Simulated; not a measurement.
# Tm2As2O8, PBE: a self-consistent calculation at fixed positions

Program: an electronic-structure code (development build), plane waves with its own PAW datasets. The cell is a known structure type with other elements put in, then strained and with its atoms displaced. It was generated, and needn't be a real material.

## Input

Lengths are in Å, energies in eV and positions fractional. Keys for the starting density, mixing and convergence are left out.

```yaml
crystal:
  lattice:
    - [-3.460662, 3.472014, 3.086211]
    - [3.498695, -3.422179, 3.07304]
    - [3.461821, 3.423337, -3.030597]
  atoms:
    - { symbol: Tm, position: [0.899895, 0.139285, 0.761241] }
    - { symbol: Tm, position: [0.093429, 0.827774, 0.216526] }
    - { symbol: As, position: [0.613225, 0.362133, 0.249239] }
    - { symbol: As, position: [0.371227, 0.616252, 0.729175] }
    - { symbol: O, position: [0.643634, 0.199821, 0.443725] }
    - { symbol: O, position: [0.202118, 0.289007, 0.5618] }
    - { symbol: O, position: [0.265266, 0.210164, 0.061716] }
    - { symbol: O, position: [0.180584, 0.638527, 0.935727] }
    - { symbol: O, position: [0.397502, 0.81866, 0.592221] }
    - { symbol: O, position: [0.785513, 0.352369, 0.049421] }
    - { symbol: O, position: [0.740059, 0.806773, 0.924959] }
    - { symbol: O, position: [0.82639, 0.724774, 0.431813] }
kpoints:
  mp_grid: { grid: [4, 4, 4], shift: [0.0, 0.0, 0.0] }
magnetization:
  spin_polarized: false
scf:
  occupations: { method: tetrahedron }
  lower_state_search: "off"
hamiltonian:
  pseudopotentials: { kind: paw }
  xc: pbe
basis:
  ecutwfc: 420
```

## Result

- Free energy: -40076.6402 eV per cell, -3339.7200 eV per atom (its zero depends on the PAW datasets)
- Valence electrons: 124
- k-points at the start of the run: 36
- Spin: not polarised

Electrons near each atom are the smooth valence density's integral over a sphere (radii in Å: Tm 1.40, As 1.40, O 0.95). The spheres may overlap, only waves up to 11 Å⁻¹ are summed, and the values aren't ionic charges.

| Atom | Electrons |
|---|---|
| Tm 1 | 21.05 |
| Tm 2 | 21.11 |
| As 3 | 17.01 |
| As 4 | 17.60 |
| O 5 | 5.83 |
| O 6 | 6.00 |
| O 7 | 5.88 |
| O 8 | 5.77 |
| O 9 | 5.97 |
| O 10 | 5.82 |
| O 11 | 5.82 |
| O 12 | 5.82 |

Long-wave Fourier components of the smooth valence density, as its integral over the cell times exp(-iG·r), in electrons:

| h k l | d, Å | Re | Im |
|---|---|---|---|
| 0 0 1 | 4.899 | 4.27 | 2.08 |
| 1 -1 0 | 4.898 | -1.37 | -0.11 |
| 0 1 0 | 4.641 | 2.55 | 0.58 |
| 1 0 0 | 4.630 | 12.7 | 0.86 |
| 1 0 -1 | 4.584 | 9.49 | -0.39 |
| 0 1 -1 | 4.556 | -7.21 | -1.35 |
| 1 -1 -1 | 3.480 | 60.9 | -6.45 |
| 1 -1 1 | 3.447 | -61.0 | -2.15 |
| 1 1 -1 | 3.079 | -8.65 | 0.36 |
| 0 1 1 | 2.795 | 4.47 | 3.38 |
| 1 0 1 | 2.784 | 9.45 | -0.88 |
| 1 -2 0 | 2.778 | -4.61 | 4.40 |
| 2 -1 0 | 2.771 | 6.45 | -1.19 |
| 2 -1 -1 | 2.769 | -4.38 | -0.04 |

This state isn't known to be the ground state.
